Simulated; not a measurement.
# Ba4K3Mn2, a composed functional: a self-consistent calculation at fixed positions

Program: an electronic-structure code (development build), plane waves with its own PAW datasets. The cell is a crystal's, with a point defect. It was generated, and needn't be a real material.

## Input

Lengths are in Å, energies in eV and positions fractional. Keys for the starting density, mixing and convergence are left out.

```yaml
crystal:
  lattice:
    - [-0.098784, -0.03843, 7.109277]
    - [7.453567, -0.063939, -0.10748]
    - [3.715875, 7.19631, -3.647812]
  atoms:
    - { symbol: Ba, position: [0.883788, 0.334647, 0.768475] }
    - { symbol: Ba, position: [0.11909, 0.697387, 0.215569] }
    - { symbol: Ba, position: [0.614385, 0.091513, 0.216348] }
    - { symbol: Ba, position: [0.39334, 0.92159, 0.771865] }
    - { symbol: K, position: [0.135647, 0.174631, 0.279614] }
    - { symbol: K, position: [0.344292, 0.470117, 0.701221] }
    - { symbol: K, position: [0.639731, 0.528287, 0.278452] }
    - { symbol: Mn, position: [0.252763, 0.993627, 0.006678] }
    - { symbol: Mn, position: [0.746695, 0.991907, 0.00346] }
kpoints:
  mp_grid: { grid: [3, 3, 3], shift: [0.5, 0.0, 0.0] }
magnetization:
  spin_polarized: false
scf:
  occupations: { method: fermi_dirac, width: 0.0193 }
  lower_state_search: "off"
hamiltonian:
  pseudopotentials: { kind: paw }
  xc: { exchange: { b88: 0.84, rpbe: 0.16 }, correlation: lyp }
basis:
  ecutwfc: 420
```

## Result

- Free energy: -36297.8542 eV per cell, -4033.0949 eV per atom (its zero depends on the PAW datasets)
- Energy extrapolated to zero smearing: -36297.8402 eV per cell
- Valence electrons: 97
- k-points at the start of the run: 14
- Spin: not polarised

Electrons near each atom are the smooth valence density's integral over a sphere (radii in Å: Ba 1.40, K 1.40, Mn 1.40). The spheres may overlap, only waves up to 11 Å⁻¹ are summed, and the values aren't ionic charges.

| Atom | Electrons |
|---|---|
| Ba 1 | 7.44 |
| Ba 2 | 7.53 |
| Ba 3 | 7.52 |
| Ba 4 | 7.50 |
| K 5 | 7.89 |
| K 6 | 7.88 |
| K 7 | 7.88 |
| Mn 8 | 14.42 |
| Mn 9 | 14.43 |

Long-wave Fourier components of the smooth valence density, as its integral over the cell times exp(-iG·r), in electrons:

| h k l | d, Å | Re | Im |
|---|---|---|---|
| 0 0 1 | 7.208 | 28.5 | -8.66 |
| 0 1 0 | 6.666 | 23.4 | -5.54 |
| 0 1 1 | 6.573 | 34.3 | -1.95 |
| 1 0 -1 | 6.403 | -4.84 | 6.12 |
| 1 0 0 | 6.346 | -5.06 | -5.99 |
| 1 -1 -1 | 5.217 | 2.44 | 6.44 |
| 1 1 0 | 5.071 | 2.49 | -6.24 |
| 1 -1 0 | 4.234 | -5.75 | 0.87 |
| 1 -1 -2 | 4.219 | 3.25 | -3.27 |
| 1 1 -1 | 4.186 | -4.65 | 1.31 |
| 1 1 1 | 4.109 | 1.47 | 0.97 |
| 0 1 -1 | 4.070 | 27.0 | 6.64 |
| 0 1 2 | 4.007 | 30.4 | 6.52 |
| 1 0 -2 | 4.002 | 5.94 | 1.99 |

This state isn't known to be the ground state.
